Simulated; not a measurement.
# MgCd, PBE: a self-consistent calculation at fixed positions

Program: an electronic-structure code (development build), plane waves with its own PAW datasets. The cell is a known structure type with other elements put in, at an estimated volume. It was generated, and needn't be a real material.

## Input

Lengths are in Å, energies in eV and positions fractional. Keys for the starting density, mixing and convergence are left out.

```yaml
crystal:
  lattice:
    - [3.40283, 0.0, 0.0]
    - [0.0, 3.40283, 0.0]
    - [0.0, 0.0, 3.40283]
  atoms:
    - { symbol: Mg, position: [0.5, 0.5, 0.5] }
    - { symbol: Cd, position: [0.0, 0.0, 0.0] }
kpoints:
  mp_grid: { grid: [5, 5, 5], shift: [0.0, 0.0, 0.0] }
magnetization:
  spin_polarized: false
scf:
  occupations: { method: fermi_dirac, width: 0.0566 }
  lower_state_search: "off"
hamiltonian:
  pseudopotentials: { kind: paw }
  xc: pbe
basis:
  ecutwfc: 420
```

## Result

- Free energy: -10178.4215 eV per cell, -5089.2108 eV per atom (its zero depends on the PAW datasets)
- Energy extrapolated to zero smearing: -10178.4196 eV per cell
- Valence electrons: 30
- k-points at the start of the run: 10
- Spin: not polarised

Electrons near each atom are the smooth valence density's integral over a sphere (radii in Å: Mg 1.40, Cd 1.40). The spheres may overlap, only waves up to 11 Å⁻¹ are summed, and the values aren't ionic charges.

| Atom | Electrons |
|---|---|
| Mg 1 | 8.97 |
| Cd 2 | 18.84 |

Long-wave Fourier components of the smooth valence density, as its integral over the cell times exp(-iG·r), in electrons:

| h k l | d, Å | Re | Im |
|---|---|---|---|
| 0 0 1 | 3.403 | 7.09 | 0.00 |
| 0 1 0 | 3.403 | 7.09 | 0.00 |
| 1 0 0 | 3.403 | 7.09 | 0.00 |
| 0 1 1 | 2.406 | 17.6 | 0.00 |
| 0 1 -1 | 2.406 | 17.6 | 0.00 |
| 1 0 1 | 2.406 | 17.6 | 0.00 |
| 1 0 -1 | 2.406 | 17.6 | 0.00 |
| 1 1 0 | 2.406 | 17.6 | 0.00 |
| 1 -1 0 | 2.406 | 17.6 | 0.00 |
| 1 1 1 | 1.965 | 3.29 | 0.00 |
| 1 1 -1 | 1.965 | 3.29 | 0.00 |
| 1 -1 1 | 1.965 | 3.29 | 0.00 |
| 1 -1 -1 | 1.965 | 3.29 | 0.00 |
| 0 0 2 | 1.701 | 12.5 | 0.00 |

This state isn't known to be the ground state.
